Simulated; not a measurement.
# F6AuO2, PBE: a self-consistent calculation at fixed positions

Program: an electronic-structure code (development build), plane waves with its own PAW datasets. The cell is strained, with displaced atoms. It was generated, and needn't be a real material.

## Input

Lengths are in Å, energies in eV and positions fractional. Keys for the starting density, mixing and convergence are left out.

```yaml
crystal:
  lattice:
    - [5.107034, 0.048296, -0.037581]
    - [-1.025998, 4.910069, 0.032254]
    - [-0.109712, -1.008833, 5.139439]
  atoms:
    - { symbol: F, position: [0.082938, 0.760372, 0.676435] }
    - { symbol: F, position: [0.920394, 0.234648, 0.316708] }
    - { symbol: F, position: [0.30086, 0.945902, 0.20901] }
    - { symbol: F, position: [0.70803, 0.045752, 0.795228] }
    - { symbol: Au, position: [0.99843, 0.000204, 0.003153] }
    - { symbol: O, position: [0.551873, 0.431218, 0.552676] }
    - { symbol: O, position: [0.466824, 0.570209, 0.459118] }
    - { symbol: F, position: [0.226992, 0.319206, 0.899232] }
    - { symbol: F, position: [0.772139, 0.676956, 0.089756] }
kpoints:
  mp_grid: { grid: [4, 4, 4], shift: [0.5, 0.0, 0.5] }
magnetization:
  spin_polarized: false
scf:
  occupations: { method: fermi_dirac }
  lower_state_search: "off"
hamiltonian:
  pseudopotentials: { kind: paw }
  xc: pbe
basis:
  ecutwfc: 420
```

## Result

- Free energy: -19118.1977 eV per cell, -2124.2442 eV per atom (its zero depends on the PAW datasets)
- Energy extrapolated to zero smearing: -19118.0843 eV per cell
- Valence electrons: 73
- k-points at the start of the run: 32
- Spin: not polarised

Electrons near each atom are the smooth valence density's integral over a sphere (radii in Å: F 0.96, Au 1.40, O 0.95). The spheres may overlap, only waves up to 11 Å⁻¹ are summed, and the values aren't ionic charges.

| Atom | Electrons |
|---|---|
| F 1 | 6.58 |
| F 2 | 6.62 |
| F 3 | 6.63 |
| F 4 | 6.67 |
| Au 5 | 18.43 |
| O 6 | 6.26 |
| O 7 | 6.26 |
| F 8 | 6.61 |
| F 9 | 6.63 |

Long-wave Fourier components of the smooth valence density, as its integral over the cell times exp(-iG·r), in electrons:

| h k l | d, Å | Re | Im |
|---|---|---|---|
| 0 0 1 | 5.144 | 14.3 | 0.27 |
| 1 0 0 | 4.998 | 14.8 | 0.69 |
| 0 1 0 | 4.832 | 13.6 | 0.30 |
| 0 1 -1 | 3.906 | 19.9 | 0.63 |
| 1 -1 0 | 3.893 | 18.7 | 0.17 |
| 1 0 -1 | 3.711 | 17.4 | 0.51 |
| 1 0 1 | 3.470 | 17.0 | -0.05 |
| 1 -1 1 | 3.263 | 12.4 | 1.09 |
| 0 1 1 | 3.232 | 17.8 | -0.84 |
| 1 1 0 | 3.166 | 15.9 | -0.55 |
| 1 -1 -1 | 2.967 | 14.4 | 0.06 |
| 1 1 -1 | 2.920 | 13.0 | 0.67 |
| 0 0 2 | 2.572 | 4.74 | -0.64 |
| 1 1 1 | 2.517 | -25.7 | 0.04 |

This state isn't known to be the ground state.
